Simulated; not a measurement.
# Mn4O6, r2SCAN +U: a self-consistent calculation at fixed positions

Program: an electronic-structure code (development build), plane waves with its own PAW datasets. The cell is a known structure type with other elements put in, at an estimated volume. It was generated, and needn't be a real material.

## Input

Lengths are in Å, energies in eV and positions fractional. Keys for the starting density, mixing and convergence are left out.

```yaml
crystal:
  lattice:
    - [2.381384, -4.124674, 0.0]
    - [-2.381384, 1.374888, 4.38793]
    - [-2.381384, -4.124674, 0.0]
  atoms:
    - { symbol: Mn, position: [0.6916, 0.0374, 0.6542], spin: -4.5 }
    - { symbol: Mn, position: [0.3084, 0.4626, 0.8458], spin: -4.5 }
    - { symbol: Mn, position: [0.3084, 0.9626, 0.3458], spin: -4.5 }
    - { symbol: Mn, position: [0.6916, 0.5374, 0.1542], spin: 4.5 }
    - { symbol: O, position: [0.8146, 0.75, 0.4354], spin: 0.0 }
    - { symbol: O, position: [0.1854, 0.75, 0.75], spin: 0.0 }
    - { symbol: O, position: [0.5, 0.75, 0.0646], spin: 0.0 }
    - { symbol: O, position: [0.1854, 0.25, 0.5646], spin: 0.0 }
    - { symbol: O, position: [0.8146, 0.25, 0.25], spin: 0.0 }
    - { symbol: O, position: [0.5, 0.25, 0.9354], spin: 0.0 }
kpoints:
  mp_grid: { grid: [5, 4, 5], shift: [0.0, 0.0, 0.0] }
magnetization:
  spin_polarized: true
scf:
  occupations: { method: gaussian, width: 0.0224 }
hamiltonian:
  pseudopotentials: { kind: paw }
  xc: r2scan
  hubbard:
    projectors: all-electron-ortho-atomic
    sites: [{ species: Mn, l: d, u_eff: 4.43 }]
basis:
  ecutwfc: 500
```

## Result

- Free energy: -19021.9313 eV per cell, -1902.1931 eV per atom (its zero depends on the PAW datasets)
- Energy extrapolated to zero smearing: -19021.9310 eV per cell
- Valence electrons: 96
- k-points at the start of the run: 51
- Spin: collinear
- Total spin moment of the cell: about -16.0 μB

Electrons near each atom are the smooth valence density's integral over a sphere (radii in Å: Mn 1.40, O 0.95). The spheres may overlap, only waves up to 11 Å⁻¹ are summed, and the values aren't ionic charges. The spin moments are the program's own, from other spheres that don't overlap.

| Atom | Electrons | Spin moment, μB |
|---|---|---|
| Mn 1 | 15.79 | -3.49 |
| Mn 2 | 15.79 | -3.49 |
| Mn 3 | 15.79 | -3.49 |
| Mn 4 | 15.79 | -3.49 |
| O 5 | 5.91 | 0.07 |
| O 6 | 5.91 | 0.07 |
| O 7 | 5.91 | 0.07 |
| O 8 | 5.91 | 0.07 |
| O 9 | 5.91 | 0.07 |
| O 10 | 5.91 | 0.07 |

Long-wave Fourier components of the smooth valence density, as its integral over the cell times exp(-iG·r), in electrons:

| h k l | d, Å | Re | Im |
|---|---|---|---|
| 0 1 1 | 3.495 | -18.0 | 0.00 |
| 1 0 0 | 3.495 | -18.0 | 0.00 |
| 1 -1 1 | 3.495 | -18.0 | 0.00 |
| 1 1 1 | 2.572 | -25.8 | 0.00 |
| 1 -2 0 | 2.572 | -25.8 | 0.00 |
| 0 1 -1 | 2.572 | -25.8 | 0.00 |
| 1 0 2 | 2.381 | 24.0 | 0.00 |
| 1 -1 -1 | 2.381 | 24.0 | 0.00 |
| 2 -1 1 | 2.381 | 24.0 | 0.00 |
| 0 2 0 | 2.194 | 8.59 | 0.00 |
| 1 1 2 | 2.093 | -16.8 | 0.00 |
| 1 -2 -1 | 2.093 | 16.8 | 0.00 |
| 1 -1 2 | 2.093 | 16.8 | 0.00 |
| 2 0 1 | 2.093 | 16.8 | 0.00 |

This state isn't known to be the ground state.
